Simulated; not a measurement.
# Cs2Cd2Br5, PBE: a self-consistent calculation at fixed positions

Program: an electronic-structure code (development build), plane waves with its own PAW datasets. The cell is a crystal's, with a point defect. It was generated, and needn't be a real material.

## Input

Lengths are in Å, energies in eV and positions fractional. Keys for the starting density, mixing and convergence are left out.

```yaml
crystal:
  lattice:
    - [4.05072, 6.836875, 0.156742]
    - [-3.917853, 6.760164, 0.028953]
    - [0.111483, 0.093531, 7.039286]
  atoms:
    - { symbol: Cs, position: [0.308631, 0.33981, 0.617924] }
    - { symbol: Cs, position: [0.643338, 0.693779, 0.159354] }
    - { symbol: Cd, position: [0.001969, 0.024341, 0.369194] }
    - { symbol: Cd, position: [0.004162, 0.992312, 0.874383] }
    - { symbol: Br, position: [0.341461, 0.82914, 0.646798] }
    - { symbol: Br, position: [0.171693, 0.180424, 0.116421] }
    - { symbol: Br, position: [0.869212, 0.341741, 0.598761] }
    - { symbol: Br, position: [0.637166, 0.169968, 0.127849] }
    - { symbol: Br, position: [0.157997, 0.648191, 0.14034] }
kpoints:
  mp_grid: { grid: [3, 3, 3], shift: [0.0, 0.0, 0.0] }
magnetization:
  spin_polarized: false
scf:
  occupations: { method: fermi_dirac }
  lower_state_search: "off"
hamiltonian:
  pseudopotentials: { kind: paw }
  xc: pbe
basis:
  ecutwfc: 420
```

## Result

- Free energy: -41776.1876 eV per cell, -4641.7986 eV per atom (its zero depends on the PAW datasets)
- Energy extrapolated to zero smearing: -41776.1289 eV per cell
- Valence electrons: 93
- k-points at the start of the run: 14
- Spin: not polarised

Electrons near each atom are the smooth valence density's integral over a sphere (radii in Å: Cs 1.40, Cd 1.40, Br 1.40). The spheres may overlap, only waves up to 11 Å⁻¹ are summed, and the values aren't ionic charges.

| Atom | Electrons |
|---|---|
| Cs 1 | 6.67 |
| Cs 2 | 6.67 |
| Cd 3 | 18.50 |
| Cd 4 | 18.50 |
| Br 5 | 6.04 |
| Br 6 | 6.04 |
| Br 7 | 6.06 |
| Br 8 | 6.01 |
| Br 9 | 6.01 |

Long-wave Fourier components of the smooth valence density, as its integral over the cell times exp(-iG·r), in electrons:

| h k l | d, Å | Re | Im |
|---|---|---|---|
| 0 0 1 | 7.035 | 3.06 | -6.36 |
| 1 0 0 | 6.928 | 32.6 | -8.20 |
| 0 1 0 | 6.816 | 31.4 | -6.89 |
| 1 1 0 | 6.796 | 33.3 | -7.59 |
| 1 0 1 | 5.040 | 5.43 | 2.03 |
| 1 1 1 | 4.954 | 0.55 | 8.46 |
| 0 1 -1 | 4.929 | 2.90 | 6.72 |
| 0 1 1 | 4.862 | 4.90 | 4.37 |
| 1 0 -1 | 4.838 | -5.07 | 2.66 |
| 1 1 -1 | 4.824 | -2.42 | 4.19 |
| 1 -1 0 | 3.982 | 27.2 | 4.06 |
| 2 1 0 | 3.970 | 35.2 | -2.61 |
| 1 2 0 | 3.907 | 35.2 | -2.61 |
| 0 0 2 | 3.517 | -2.76 | 3.67 |

This state isn't known to be the ground state.
